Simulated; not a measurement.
# Si4N4O2, r2SCAN: a self-consistent calculation at fixed positions

Program: an electronic-structure code (development build), plane waves with its own PAW datasets. The cell is strained, with displaced atoms. It was generated, and needn't be a real material.

## Input

Lengths are in Å, energies in eV and positions fractional. Keys for the starting density, mixing and convergence are left out.

```yaml
crystal:
  lattice:
    - [4.330046, 2.679765, 1.4e-05]
    - [4.33027, -2.680128, 2.7e-05]
    - [-2.2e-05, 1.2e-05, -4.735021]
  atoms:
    - { symbol: Si, position: [0.338828, 0.020732, 0.717901] }
    - { symbol: Si, position: [0.673757, 0.967183, 0.203757] }
    - { symbol: Si, position: [0.96372, 0.658163, 0.695669] }
    - { symbol: Si, position: [0.017813, 0.329765, 0.212079] }
    - { symbol: "N", position: [0.335971, 0.096116, 0.330719] }
    - { symbol: "N", position: [0.652834, 0.91359, 0.84694] }
    - { symbol: "N", position: [0.880899, 0.664137, 0.345508] }
    - { symbol: "N", position: [0.066574, 0.340949, 0.877453] }
    - { symbol: O, position: [0.203426, 0.769505, 0.757729] }
    - { symbol: O, position: [0.778009, 0.217234, 0.272934] }
kpoints:
  mp_grid: { grid: [4, 4, 4], shift: [0.5, 0.5, 0.5] }
magnetization:
  spin_polarized: false
scf:
  occupations: { method: cold, width: 0.0587 }
  lower_state_search: "off"
hamiltonian:
  pseudopotentials: { kind: paw }
  xc: r2scan
basis:
  ecutwfc: 500
```

## Result

- Free energy: -5243.8497 eV per cell, -524.3850 eV per atom (its zero depends on the PAW datasets)
- Energy extrapolated to zero smearing: -5243.8497 eV per cell
- Valence electrons: 48
- k-points at the start of the run: 32
- Spin: not polarised

Electrons near each atom are the smooth valence density's integral over a sphere (radii in Å: Si 1.40, N 1.02, O 0.95). The spheres may overlap, only waves up to 11 Å⁻¹ are summed, and the values aren't ionic charges.

| Atom | Electrons |
|---|---|
| Si 1 | 5.87 |
| Si 2 | 6.90 |
| Si 3 | 6.57 |
| Si 4 | 7.28 |
| N 5 | 5.46 |
| N 6 | 5.58 |
| N 7 | 5.62 |
| N 8 | 5.50 |
| O 9 | 5.99 |
| O 10 | 6.05 |

Long-wave Fourier components of the smooth valence density, as the integral over the cell of the density times exp(-iG·r), in electrons:

| h k l | d, Å | Re | Im |
|---|---|---|---|
| 0 0 1 | 4.735 | 0.55 | -0.84 |
| 0 1 0 | 4.558 | 6.40 | -0.03 |
| 1 0 0 | 4.558 | 6.93 | 1.51 |
| 1 1 0 | 4.330 | -9.96 | -0.37 |
| 0 1 -1 | 3.284 | 9.45 | -1.30 |
| 0 1 1 | 3.284 | -9.45 | -1.87 |
| 1 0 -1 | 3.284 | -8.07 | -0.18 |
| 1 0 1 | 3.284 | 8.98 | 0.68 |
| 1 1 -1 | 3.196 | -0.01 | -1.34 |
| 1 1 1 | 3.195 | -1.91 | 0.32 |
| 1 -1 0 | 2.680 | -8.50 | -0.03 |
| 1 2 0 | 2.542 | -5.77 | 0.25 |
| 2 1 0 | 2.542 | -3.60 | -1.62 |
| 0 0 2 | 2.368 | -12.3 | 11.5 |

This state isn't known to be the ground state.
